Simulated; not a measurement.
# CdTlSe2, PBE: a self-consistent calculation at fixed positions

Program: an electronic-structure code (development build), plane waves with its own PAW datasets. The cell is a known structure type with other elements put in, then strained and with its atoms displaced. It was generated, and needn't be a real material.

## Input

Lengths are in Å, energies in eV and positions fractional. Keys for the starting density, mixing and convergence are left out.

```yaml
crystal:
  lattice:
    - [1.903011, 3.308422, 0.009259]
    - [-1.949427, 3.33522, 0.023602]
    - [-0.026797, 0.035447, 7.27189]
  atoms:
    - { symbol: Cd, position: [0.004082, 0.995888, 0.986951] }
    - { symbol: Tl, position: [0.027556, 0.008575, 0.496916] }
    - { symbol: Se, position: [0.344291, 0.318952, 0.246361] }
    - { symbol: Se, position: [0.672778, 0.637604, 0.752244] }
kpoints:
  mp_grid: { grid: [5, 5, 3], shift: [0.0, 0.0, 0.5] }
magnetization:
  spin_polarized: false
scf:
  occupations: { method: cold, width: 0.1335 }
  lower_state_search: "off"
hamiltonian:
  pseudopotentials: { kind: paw }
  xc: pbe
basis:
  ecutwfc: 420
```

## Result

- Free energy: -30637.5928 eV per cell, -7659.3982 eV per atom (its zero depends on the PAW datasets)
- Energy extrapolated to zero smearing: -30637.5924 eV per cell
- Valence electrons: 65
- k-points at the start of the run: 38
- Spin: not polarised

Electrons near each atom are the smooth valence density's integral over a sphere (radii in Å: Cd 1.40, Tl 1.40, Se 1.40). The spheres may overlap, only waves up to 11 Å⁻¹ are summed, and the values aren't ionic charges.

| Atom | Electrons |
|---|---|
| Cd 1 | 18.63 |
| Tl 2 | 11.28 |
| Se 3 | 15.01 |
| Se 4 | 15.05 |

Long-wave Fourier components of the smooth valence density, as its integral over the cell times exp(-iG·r), in electrons:

| h k l | d, Å | Re | Im |
|---|---|---|---|
| 0 0 1 | 7.271 | 7.50 | 1.28 |
| 0 0 2 | 3.636 | -1.38 | 2.56 |
| 0 1 0 | 3.353 | 9.62 | -1.74 |
| 1 1 0 | 3.321 | 11.5 | -2.56 |
| 1 0 0 | 3.312 | 9.93 | -1.03 |
| 0 1 1 | 3.058 | -12.1 | -0.94 |
| 1 1 1 | 3.032 | 26.0 | 4.24 |
| 0 1 -1 | 3.032 | 24.6 | 2.15 |
| 1 0 -1 | 3.016 | 25.1 | -1.20 |
| 1 0 1 | 3.013 | -12.3 | 2.76 |
| 1 1 -1 | 3.010 | -12.9 | -0.98 |
| 0 1 2 | 2.479 | 26.4 | 3.48 |
| 1 1 2 | 2.464 | 25.7 | 1.70 |
| 0 1 -2 | 2.451 | 27.3 | -0.73 |

This state isn't known to be the ground state.
